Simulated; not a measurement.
# Pb2Bi2Cl2O4, BLYP: a self-consistent calculation at fixed positions

Program: an electronic-structure code (development build), plane waves with its own PAW datasets. The cell is strained, with displaced atoms. It was generated, and needn't be a real material.

## Input

Lengths are in Å, energies in eV and positions fractional. Keys for the starting density, mixing and convergence are left out.

```yaml
crystal:
  lattice:
    - [-5.379464, 0.150854, -0.130053]
    - [0.14946, -5.794123, 0.033895]
    - [2.833317, -0.113198, 6.098621]
  atoms:
    - { symbol: Pb, position: [0.39498, 0.755829, 0.738184] }
    - { symbol: Pb, position: [0.59588, 0.233903, 0.239258] }
    - { symbol: Bi, position: [0.062635, 0.777742, 0.209311] }
    - { symbol: Bi, position: [0.885113, 0.265109, 0.80618] }
    - { symbol: Cl, position: [0.738459, 0.784992, 0.486219] }
    - { symbol: Cl, position: [0.226525, 0.210398, 0.474638] }
    - { symbol: O, position: [0.757848, 0.980251, 0.979467] }
    - { symbol: O, position: [0.201717, 0.504545, 0.990307] }
    - { symbol: O, position: [0.259068, 0.969638, 0.990959] }
    - { symbol: O, position: [0.745264, 0.491936, 0.988862] }
kpoints:
  mp_grid: { grid: [4, 3, 3], shift: [0.0, 0.5, 0.0] }
magnetization:
  spin_polarized: false
scf:
  occupations: { method: fermi_dirac, width: 0.1063 }
  lower_state_search: "off"
hamiltonian:
  pseudopotentials: { kind: paw }
  xc: blyp
basis:
  ecutwfc: 420
```

## Result

- Free energy: -53166.8817 eV per cell, -5316.6882 eV per atom (its zero depends on the PAW datasets)
- Energy extrapolated to zero smearing: -53166.8817 eV per cell
- Valence electrons: 96
- k-points at the start of the run: 19
- Spin: not polarised

Electrons near each atom are the smooth valence density's integral over a sphere (radii in Å: Pb 1.40, Bi 1.40, Cl 1.28, O 0.95). The spheres may overlap, only waves up to 11 Å⁻¹ are summed, and the values aren't ionic charges.

| Atom | Electrons |
|---|---|
| Pb 1 | 11.90 |
| Pb 2 | 11.86 |
| Bi 3 | 12.72 |
| Bi 4 | 12.80 |
| Cl 5 | 6.25 |
| Cl 6 | 6.25 |
| O 7 | 5.72 |
| O 8 | 5.61 |
| O 9 | 5.56 |
| O 10 | 5.63 |

Long-wave Fourier components of the smooth valence density, as its integral over the cell times exp(-iG·r), in electrons:

| h k l | d, Å | Re | Im |
|---|---|---|---|
| 0 0 1 | 6.028 | 18.1 | 0.00 |
| 0 1 0 | 5.787 | 5.05 | 1.62 |
| 1 0 -1 | 4.994 | 6.13 | 4.12 |
| 1 0 0 | 4.821 | 3.50 | 2.82 |
| 0 1 1 | 4.196 | -2.80 | -4.15 |
| 0 1 -1 | 4.154 | -1.94 | 2.31 |
| 1 -1 -1 | 3.886 | 15.7 | 3.51 |
| 1 -1 0 | 3.787 | -14.1 | -2.09 |
| 1 1 -1 | 3.684 | -18.4 | -0.90 |
| 1 1 0 | 3.627 | 10.9 | -0.28 |
| 1 0 -2 | 3.293 | 8.27 | -3.42 |
| 1 0 1 | 3.147 | 5.34 | 0.62 |
| 0 0 2 | 3.014 | -2.86 | 3.75 |
| 1 -1 -2 | 2.914 | 26.8 | 2.69 |

This state isn't known to be the ground state.
